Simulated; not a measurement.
# F6H2Ca, r2SCAN: a self-consistent calculation at fixed positions

Program: an electronic-structure code (development build), plane waves with its own PAW datasets. The cell is a crystal's, with a point defect. It was generated, and needn't be a real material.

## Input

Lengths are in Å, energies in eV and positions fractional. Keys for the starting density, mixing and convergence are left out.

```yaml
crystal:
  lattice:
    - [2.502309, -4.71081, 0.051258]
    - [2.480941, -1.688055, -4.368508]
    - [5.8203, -0.053481, -0.008301]
  atoms:
    - { symbol: F, position: [0.380444, 0.744454, 0.753871] }
    - { symbol: F, position: [0.129702, 0.371746, 0.754616] }
    - { symbol: F, position: [0.75289, 0.124835, 0.745208] }
    - { symbol: F, position: [0.635408, 0.241951, 0.243804] }
    - { symbol: F, position: [0.876597, 0.615479, 0.247531] }
    - { symbol: F, position: [0.251079, 0.874812, 0.24772] }
    - { symbol: H, position: [0.012499, 0.988282, 0.020096] }
    - { symbol: H, position: [0.50303, 0.498574, 0.495951] }
    - { symbol: Ca, position: [0.205893, 0.231805, 0.409731] }
kpoints:
  mp_grid: { grid: [4, 4, 4], shift: [0.5, 0.0, 0.5] }
magnetization:
  spin_polarized: false
scf:
  occupations: { method: methfessel_paxton, width: 0.1295 }
  lower_state_search: "off"
hamiltonian:
  pseudopotentials: { kind: paw }
  xc: r2scan
basis:
  ecutwfc: 500
```

## Result

- Free energy: -6702.9625 eV per cell, -744.7736 eV per atom (its zero depends on the PAW datasets)
- Energy extrapolated to zero smearing: -6702.9508 eV per cell
- Valence electrons: 54
- k-points at the start of the run: 32
- Spin: not polarised

Electrons near each atom are the smooth valence density's integral over a sphere (radii in Å: F 0.96, H 0.66, Ca 1.40). The spheres may overlap, only waves up to 11 Å⁻¹ are summed, and the values aren't ionic charges.

| Atom | Electrons |
|---|---|
| F 1 | 6.48 |
| F 2 | 6.52 |
| F 3 | 6.47 |
| F 4 | 6.59 |
| F 5 | 6.58 |
| F 6 | 6.52 |
| H 7 | 0.21 |
| H 8 | 0.22 |
| Ca 9 | 8.69 |

Long-wave Fourier components of the smooth valence density, as its integral over the cell times exp(-iG·r), in electrons:

| h k l | d, Å | Re | Im |
|---|---|---|---|
| 0 0 1 | 4.863 | -5.73 | -4.15 |
| 1 1 1 | 4.415 | 3.66 | 5.61 |
| 1 0 0 | 4.399 | 2.09 | -6.57 |
| 0 1 0 | 4.384 | 0.71 | -7.39 |
| 1 0 1 | 3.948 | 1.02 | 3.72 |
| 0 1 1 | 3.915 | 1.22 | 5.12 |
| 1 1 0 | 3.838 | -0.23 | -2.97 |
| 1 1 2 | 2.896 | -3.60 | -5.83 |
| 0 1 -1 | 2.847 | -1.54 | 5.14 |
| 1 0 -1 | 2.843 | -2.58 | 5.37 |
| 1 -1 0 | 2.677 | -8.97 | 1.45 |
| 2 1 1 | 2.666 | -9.54 | -1.55 |
| 1 2 1 | 2.649 | -8.53 | -3.20 |
| 1 0 2 | 2.491 | 5.44 | -0.89 |

This state isn't known to be the ground state.
